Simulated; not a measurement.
# Se4SnCdCu2, r2SCAN: a self-consistent calculation at fixed positions

Program: an electronic-structure code (development build), plane waves with its own PAW datasets. The cell is a slab in vacuum. It was generated, and needn't be a real material.

## Input

Lengths are in Å, energies in eV and positions fractional. Keys for the starting density, mixing and convergence are left out.

```yaml
crystal:
  lattice:
    - [6.893581, 0.0, 0.0]
    - [2.341577, 5.129157, 0.0]
    - [0.0, 0.0, 21.38270624]
  atoms:
    - { symbol: Se, position: [0.895335, 0.337822, 0.49740284] }
    - { symbol: Se, position: [0.367145, 0.547994, 0.42904208] }
    - { symbol: Se, position: [0.136028, 0.691223, 0.6024825] }
    - { symbol: Se, position: [0.562261, 0.030922, 0.52715293] }
    - { symbol: Sn, position: [0.238511, 0.390875, 0.51654827] }
    - { symbol: Cd, position: [0.031097, 0.991858, 0.3975175] }
    - { symbol: Cu, position: [0.631631, 0.6882, 0.44894607], spin: 1.0 }
    - { symbol: Cu, position: [0.852222, 0.042625, 0.57320323], spin: 1.0 }
kpoints:
  mp_grid: { grid: [3, 4, 1], shift: [0.0, 0.0, 0.0] }
magnetization:
  spin_polarized: true
scf:
  occupations: { method: fermi_dirac }
hamiltonian:
  pseudopotentials: { kind: paw }
  xc: r2scan
efield:
  axis: 3
  dipole_correction: true
  amplitude: -0.074
basis:
  ecutwfc: 500
```

## Result

- Free energy: -49480.6996 eV per cell, -6185.0875 eV per atom (its zero depends on the PAW datasets)
- Energy extrapolated to zero smearing: -49480.6498 eV per cell
- Valence electrons: 136
- k-points at the start of the run: 7
- Spin: collinear, with every site's spin moment under 0.01 μB

Electrons near each atom are the smooth valence density's integral over a sphere (radii in Å: Se 1.40, Sn 1.40, Cd 1.40, Cu 1.40). The spheres may overlap, only waves up to 11 Å⁻¹ are summed, and the values aren't ionic charges.

| Atom | Electrons |
|---|---|
| Se 1 | 15.14 |
| Se 2 | 15.16 |
| Se 3 | 15.17 |
| Se 4 | 15.29 |
| Sn 5 | 12.58 |
| Cd 6 | 18.55 |
| Cu 7 | 18.54 |
| Cu 8 | 18.67 |

Long-wave Fourier components of the smooth valence density, as its integral over the cell times exp(-iG·r), in electrons:

| h k l | d, Å | Re | Im |
|---|---|---|---|
| 0 0 1 | 21.383 | -123 | -2.81 |
| 0 0 2 | 10.691 | 88.4 | 4.51 |
| 0 0 3 | 7.128 | -44.8 | -4.50 |
| 1 0 0 | 6.271 | 14.8 | 4.33 |
| 1 0 1 | 6.018 | -11.8 | -0.73 |
| 1 0 -1 | 6.018 | -8.11 | -11.7 |
| 1 0 2 | 5.409 | 1.67 | 0.05 |
| 1 0 -2 | 5.409 | -5.71 | 21.3 |
| 0 0 4 | 5.346 | 6.14 | 2.91 |
| 1 1 0 | 5.156 | 23.8 | 13.9 |
| 0 1 0 | 5.129 | 6.44 | 7.91 |
| 1 1 1 | 5.012 | -34.6 | -16.6 |
| 1 1 -1 | 5.012 | 0.48 | -4.74 |
| 0 1 1 | 4.988 | -1.47 | -1.08 |

This state isn't known to be the ground state.
